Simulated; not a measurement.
# Cu2As2Mg2NiSi3H, PBE: a self-consistent calculation at fixed positions

Program: an electronic-structure code (development build), plane waves with its own PAW datasets. The cell is a stack of two films. It was generated, and needn't be a real material.

## Input

Lengths are in Å, energies in eV and positions fractional. Keys for the starting density, mixing and convergence are left out.

```yaml
crystal:
  lattice:
    - [3.899413, 0.003573, 0.001158]
    - [-0.003573, -3.892239, -0.003885]
    - [0.003157, 0.010594, 10.609262]
  atoms:
    - { symbol: Cu, position: [0.643788, 0.390503, 0.502996] }
    - { symbol: Cu, position: [0.173899, 0.865175, 0.488451] }
    - { symbol: As, position: [0.186846, 0.344368, 0.291797] }
    - { symbol: As, position: [0.714428, 0.867486, 0.106546] }
    - { symbol: Mg, position: [0.207006, 0.394603, 0.082376] }
    - { symbol: Mg, position: [0.750061, 0.853333, 0.357896] }
    - { symbol: Ni, position: [0.619633, 0.751235, 0.695053] }
    - { symbol: Si, position: [0.151219, 0.186657, 0.700655] }
    - { symbol: Si, position: [0.198804, 0.705217, 0.911694] }
    - { symbol: Si, position: [0.702686, 0.202807, 0.89048] }
    - { symbol: H, position: [0.151769, 0.233195, 0.860929] }
kpoints:
  mp_grid: { grid: [5, 5, 2], shift: [0.5, 0.0, 0.0] }
magnetization:
  spin_polarized: false
scf:
  occupations: { method: fermi_dirac }
  lower_state_search: "off"
hamiltonian:
  pseudopotentials: { kind: paw }
  xc: pbe
basis:
  ecutwfc: 420
```

## Result

- Free energy: -34568.3293 eV per cell, -3142.5754 eV per atom (its zero depends on the PAW datasets)
- Energy extrapolated to zero smearing: -34568.2585 eV per cell
- Valence electrons: 119
- k-points at the start of the run: 26
- Spin: not polarised

Electrons near each atom are the smooth valence density's integral over a sphere (radii in Å: Cu 1.40, As 1.40, Mg 1.40, Ni 1.38, Si 1.40, H 0.66). The spheres may overlap, only waves up to 11 Å⁻¹ are summed, and the values aren't ionic charges.

| Atom | Electrons |
|---|---|
| Cu 1 | 18.45 |
| Cu 2 | 18.53 |
| As 3 | 14.12 |
| As 4 | 14.08 |
| Mg 5 | 9.60 |
| Mg 6 | 9.45 |
| Ni 7 | 17.38 |
| Si 8 | 3.20 |
| Si 9 | 3.34 |
| Si 10 | 3.31 |
| H 11 | 0.72 |

Long-wave Fourier components of the smooth valence density, as its integral over the cell times exp(-iG·r), in electrons:

| h k l | d, Å | Re | Im |
|---|---|---|---|
| 0 0 1 | 10.609 | -27.7 | -11.3 |
| 0 0 2 | 5.305 | 15.5 | -9.38 |
| 1 0 0 | 3.899 | -7.99 | 7.46 |
| 0 1 0 | 3.892 | -1.06 | 14.9 |
| 1 0 1 | 3.661 | -5.21 | -15.3 |
| 1 0 -1 | 3.659 | 15.0 | 11.5 |
| 0 1 -1 | 3.656 | 13.0 | -6.31 |
| 0 1 1 | 3.652 | -11.3 | -5.04 |
| 0 0 3 | 3.536 | -8.30 | -20.8 |
| 1 0 2 | 3.143 | 11.7 | 7.81 |
| 0 1 -2 | 3.141 | -8.95 | -3.14 |
| 1 0 -2 | 3.141 | -7.94 | -13.0 |
| 0 1 2 | 3.135 | 9.72 | -0.94 |
| 1 -1 0 | 2.757 | 21.9 | 9.16 |

This state isn't known to be the ground state.
